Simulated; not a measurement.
# Ir2Ti2S6, r2SCAN: a self-consistent calculation at fixed positions

Program: an electronic-structure code (development build), plane waves with its own PAW datasets. The cell is a known structure type with other elements put in, then strained and with its atoms displaced. It was generated, and needn't be a real material.

## Input

Lengths are in Å, energies in eV and positions fractional. Keys for the starting density, mixing and convergence are left out.

```yaml
crystal:
  lattice:
    - [2.877271, 5.270771, -0.045833]
    - [-3.00148, 5.342483, 0.011989]
    - [-3.01308, 1.786817, 5.515552]
  atoms:
    - { symbol: Ir, position: [0.355994, 0.286383, 0.071549] }
    - { symbol: Ir, position: [0.652458, 0.710509, 0.934716] }
    - { symbol: Ti, position: [0.161142, 0.705923, 0.434692] }
    - { symbol: Ti, position: [0.864478, 0.277424, 0.566528] }
    - { symbol: S, position: [0.567221, 0.202662, 0.737126] }
    - { symbol: S, position: [0.216618, 0.837344, 0.730659] }
    - { symbol: S, position: [0.950753, 0.492249, 0.738288] }
    - { symbol: S, position: [0.437794, 0.788966, 0.266974] }
    - { symbol: S, position: [0.771294, 0.171508, 0.266667] }
    - { symbol: S, position: [0.045963, 0.519901, 0.254463] }
kpoints:
  mp_grid: { grid: [4, 4, 4], shift: [0.0, 0.0, 0.0] }
magnetization:
  spin_polarized: false
scf:
  occupations: { method: fermi_dirac, width: 0.0419 }
  lower_state_search: "off"
hamiltonian:
  pseudopotentials: { kind: paw }
  xc: r2scan
basis:
  ecutwfc: 500
```

## Result

- Free energy: -34347.7958 eV per cell, -3434.7796 eV per atom (its zero depends on the PAW datasets)
- Energy extrapolated to zero smearing: -34347.7794 eV per cell
- Valence electrons: 94
- k-points at the start of the run: 36
- Spin: not polarised

Electrons near each atom are the smooth valence density's integral over a sphere (radii in Å: Ir 1.40, Ti 1.40, S 1.32). The spheres may overlap, only waves up to 11 Å⁻¹ are summed, and the values aren't ionic charges.

| Atom | Electrons |
|---|---|
| Ir 1 | 15.91 |
| Ir 2 | 15.91 |
| Ti 3 | 11.52 |
| Ti 4 | 11.59 |
| S 5 | 5.58 |
| S 6 | 5.65 |
| S 7 | 5.52 |
| S 8 | 5.61 |
| S 9 | 5.57 |
| S 10 | 5.55 |

Long-wave Fourier components of the smooth valence density, as its integral over the cell times exp(-iG·r), in electrons:

| h k l | d, Å | Re | Im |
|---|---|---|---|
| 0 0 1 | 5.491 | 5.14 | -0.44 |
| 1 1 0 | 5.060 | -3.71 | 0.27 |
| 0 1 1 | 4.974 | -4.20 | 0.98 |
| 1 0 0 | 4.835 | -3.03 | -0.22 |
| 1 1 1 | 4.447 | -14.9 | 0.45 |
| 1 0 -1 | 4.369 | -11.5 | 0.06 |
| 0 1 0 | 4.366 | -11.9 | -0.05 |
| 1 1 -1 | 3.264 | -32.0 | 0.52 |
| 0 1 2 | 3.249 | -31.0 | 0.01 |
| 1 0 1 | 3.170 | -29.7 | 2.24 |
| 1 2 1 | 3.063 | 27.2 | -0.10 |
| 2 1 0 | 2.999 | 26.6 | -2.41 |
| 1 -1 -1 | 2.938 | 26.4 | -2.27 |
| 1 0 -2 | 2.792 | 1.03 | 0.50 |

This state isn't known to be the ground state.
